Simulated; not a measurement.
# WC, r2SCAN: a self-consistent calculation at fixed positions

Program: an electronic-structure code (development build), plane waves with its own PAW datasets. The cell matches entry 2102277 of the Crystallography Open Database, at 1.011 times its volume per atom.

## Input

Lengths are in Å, energies in eV and positions fractional. Keys for the starting density, mixing and convergence are left out.

```yaml
crystal:
  lattice:
    - [2.90250374, 0.0, 0.0]
    - [-1.45125187, 2.51364292, 0.0]
    - [0.0, 0.0, 2.8404707]
  atoms:
    - { symbol: W, position: [0.0, 0.0, 0.0] }
    - { symbol: C, position: [0.66667, 0.33333, 0.5] }
kpoints:
  mp_grid: { grid: [7, 7, 6], shift: [0.0, 0.0, 0.5] }
magnetization:
  spin_polarized: false
scf:
  occupations: { method: gaussian, width: 0.0914 }
  lower_state_search: "off"
hamiltonian:
  pseudopotentials: { kind: paw }
  xc: r2scan
basis:
  ecutwfc: 500
```

## Result

- Free energy: -10649.3261 eV per cell, -5324.6631 eV per atom (its zero depends on the PAW datasets)
- Energy extrapolated to zero smearing: -10649.3255 eV per cell
- Valence electrons: 18
- k-points at the start of the run: 24
- Spin: not polarised

Electrons near each atom are the smooth valence density's integral over a sphere (radii in Å: W 1.40, C 1.06). The spheres may overlap, only waves up to 11 Å⁻¹ are summed, and the values aren't ionic charges.

| Atom | Electrons |
|---|---|
| W 1 | 12.99 |
| C 2 | 4.12 |

Long-wave Fourier components of the smooth valence density, as its integral over the cell times exp(-iG·r), in electrons:

| h k l | d, Å | Re | Im |
|---|---|---|---|
| 0 0 1 | 2.841 | 4.62 | 0.00 |
| 0 1 0 | 2.514 | 4.84 | -1.62 |
| 1 0 0 | 2.514 | 4.84 | 1.62 |
| 1 -1 0 | 2.514 | 4.84 | -1.62 |
| 0 1 1 | 1.882 | 3.92 | 0.93 |
| 0 1 -1 | 1.882 | 3.92 | 0.93 |
| 1 0 1 | 1.882 | 3.92 | -0.93 |
| 1 0 -1 | 1.882 | 3.92 | -0.93 |
| 1 -1 1 | 1.882 | 3.92 | 0.93 |
| 1 -1 -1 | 1.882 | 3.92 | 0.93 |
| 1 1 0 | 1.451 | 2.04 | 0.00 |
| 1 -2 0 | 1.451 | 2.04 | 0.00 |
| 2 -1 0 | 1.451 | 2.04 | 0.00 |
| 0 0 2 | 1.420 | 1.87 | 0.00 |

This state isn't known to be the ground state.
